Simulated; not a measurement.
# O6Ho2H6, PBE: a self-consistent calculation at fixed positions

Program: an electronic-structure code (development build), plane waves with its own PAW datasets. The cell is disordered. It was generated, and needn't be a real material.

## Input

Lengths are in Å, energies in eV and positions fractional. Keys for the starting density, mixing and convergence are left out.

```yaml
crystal:
  lattice:
    - [4.501173, -0.874463, 0.281318]
    - [0.495988, 5.163445, 0.500461]
    - [0.541678, -0.942209, 5.51051]
  atoms:
    - { symbol: O, position: [0.067886, 0.561845, 0.079945] }
    - { symbol: O, position: [0.874641, 0.440952, 0.55906] }
    - { symbol: O, position: [0.439236, 0.247635, 0.405157] }
    - { symbol: O, position: [0.240055, 0.464263, 0.699785] }
    - { symbol: O, position: [0.732397, 0.414815, 0.935616] }
    - { symbol: O, position: [0.985964, 0.69743, 0.823493] }
    - { symbol: Ho, position: [0.96313, 0.076516, 0.203142] }
    - { symbol: Ho, position: [0.530518, 0.924956, 0.743177] }
    - { symbol: H, position: [0.313675, 0.330096, 0.915366] }
    - { symbol: H, position: [0.753562, 0.622433, 0.210353] }
    - { symbol: H, position: [0.366763, 0.547864, 0.161552] }
    - { symbol: H, position: [0.823367, 0.675823, 0.422179] }
    - { symbol: H, position: [0.478793, 0.106471, 0.152479] }
    - { symbol: H, position: [0.089312, 0.188042, 0.779191] }
kpoints:
  mp_grid: { grid: [4, 4, 3], shift: [0.5, 0.5, 0.0] }
magnetization:
  spin_polarized: false
scf:
  occupations: { method: fermi_dirac }
  lower_state_search: "off"
hamiltonian:
  pseudopotentials: { kind: paw }
  xc: pbe
basis:
  ecutwfc: 420
```

## Result

- Free energy: -26113.3338 eV per cell, -1865.2381 eV per atom (its zero depends on the PAW datasets)
- Energy extrapolated to zero smearing: -26112.6171 eV per cell
- Valence electrons: 84
- k-points at the start of the run: 24
- Spin: not polarised

Electrons near each atom are the smooth valence density's integral over a sphere (radii in Å: O 0.95, Ho 1.40, H 0.66). The spheres may overlap, only waves up to 11 Å⁻¹ are summed, and the values aren't ionic charges.

| Atom | Electrons |
|---|---|
| O 1 | 5.47 |
| O 2 | 5.34 |
| O 3 | 5.39 |
| O 4 | 5.37 |
| O 5 | 5.36 |
| O 6 | 5.43 |
| Ho 7 | 18.86 |
| Ho 8 | 18.81 |
| H 9 | 0.50 |
| H 10 | 0.51 |
| H 11 | 0.46 |
| H 12 | 0.57 |
| H 13 | 0.59 |
| H 14 | 0.52 |

Long-wave Fourier components of the smooth valence density, as its integral over the cell times exp(-iG·r), in electrons:

| h k l | d, Å | Re | Im |
|---|---|---|---|
| 0 0 1 | 5.512 | 6.54 | 7.80 |
| 0 1 0 | 5.185 | 8.41 | -4.97 |
| 1 0 0 | 4.499 | 7.65 | 6.76 |
| 0 1 -1 | 3.869 | 16.5 | 9.46 |
| 1 0 1 | 3.845 | 10.8 | -20.2 |
| 0 1 1 | 3.691 | -14.9 | -1.73 |
| 1 -1 0 | 3.540 | -8.21 | 7.89 |
| 1 1 0 | 3.272 | -8.60 | 0.80 |
| 1 -1 1 | 3.249 | -1.12 | -21.3 |
| 1 0 -1 | 3.211 | 8.66 | 22.4 |
| 1 1 1 | 2.950 | 7.14 | -24.5 |
| 1 -1 -1 | 2.766 | 0.96 | 20.9 |
| 0 0 2 | 2.756 | -20.4 | -6.76 |
| 1 1 -1 | 2.695 | 6.26 | 23.2 |

This state isn't known to be the ground state.
